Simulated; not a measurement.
# Ir4B4Y2, a composed functional: a self-consistent calculation at fixed positions

Program: an electronic-structure code (development build), plane waves with its own PAW datasets. The cell matches entry 1510721 of the Crystallography Open Database, at 1.022 times its volume per atom.

## Input

Lengths are in Å, energies in eV and positions fractional. Keys for the starting density, mixing and convergence are left out.

```yaml
crystal:
  lattice:
    - [0.0, 4.657441, 2.896609]
    - [0.0, -4.657441, 2.896609]
    - [5.455758, 0.0, -2.896609]
  atoms:
    - { symbol: Ir, position: [0.74763, 0.49763, 0.99526] }
    - { symbol: Ir, position: [0.00237, 0.75237, 0.50474] }
    - { symbol: Ir, position: [0.25237, 0.50237, 0.00474] }
    - { symbol: Ir, position: [0.99763, 0.24763, 0.49526] }
    - { symbol: B, position: [0.696, 0.804, 0.25] }
    - { symbol: B, position: [0.054, 0.446, 0.25] }
    - { symbol: B, position: [0.304, 0.196, 0.75] }
    - { symbol: B, position: [0.946, 0.554, 0.75] }
    - { symbol: "Y", position: [0.375, 0.125, 0.25] }
    - { symbol: "Y", position: [0.625, 0.875, 0.75] }
kpoints:
  mp_grid: { grid: [4, 4, 4], shift: [0.0, 0.0, 0.0] }
magnetization:
  spin_polarized: false
scf:
  occupations: { method: fermi_dirac }
  lower_state_search: "off"
hamiltonian:
  pseudopotentials: { kind: paw }
  xc:
    exchange: { pbe: { weight: 1.0, kappa: 0.819, mu: 0.1604 } }
    correlation: lyp
basis:
  ecutwfc: 420
```

## Result

- Free energy: -55560.4738 eV per cell, -5556.0474 eV per atom (its zero depends on the PAW datasets)
- Energy extrapolated to zero smearing: -55560.3967 eV per cell
- Valence electrons: 102
- k-points at the start of the run: 18
- Spin: not polarised

Electrons near each atom are the smooth valence density's integral over a sphere (radii in Å: Ir 1.40, B 1.15, Y 1.40). The spheres may overlap, only waves up to 11 Å⁻¹ are summed, and the values aren't ionic charges.

| Atom | Electrons |
|---|---|
| Ir 1 | 16.47 |
| Ir 2 | 16.47 |
| Ir 3 | 16.47 |
| Ir 4 | 16.47 |
| B 5 | 3.19 |
| B 6 | 3.19 |
| B 7 | 3.19 |
| B 8 | 3.19 |
| Y 9 | 8.84 |
| Y 10 | 8.84 |

Long-wave Fourier components of the smooth valence density, as its integral over the cell times exp(-iG·r), in electrons:

| h k l | d, Å | Re | Im |
|---|---|---|---|
| 0 1 0 | 4.485 | -18.0 | 0.00 |
| 0 1 -1 | 4.485 | -18.0 | 0.00 |
| 1 0 0 | 4.485 | 18.0 | 0.00 |
| 1 0 -1 | 4.485 | -18.0 | 0.00 |
| 1 -1 1 | 3.542 | -6.53 | 0.00 |
| 1 -1 -1 | 3.542 | 6.53 | 0.00 |
| 0 1 1 | 2.925 | -25.9 | 0.00 |
| 0 1 -2 | 2.925 | -25.9 | 0.00 |
| 1 0 1 | 2.925 | -25.9 | 0.00 |
| 1 0 -2 | 2.925 | 25.9 | 0.00 |
| 0 0 2 | 2.728 | 21.6 | 0.00 |
| 1 -2 0 | 2.655 | -7.84 | 0.00 |
| 1 -2 1 | 2.655 | 7.84 | 0.00 |
| 2 -1 0 | 2.655 | 7.84 | 0.00 |

This state isn't known to be the ground state.
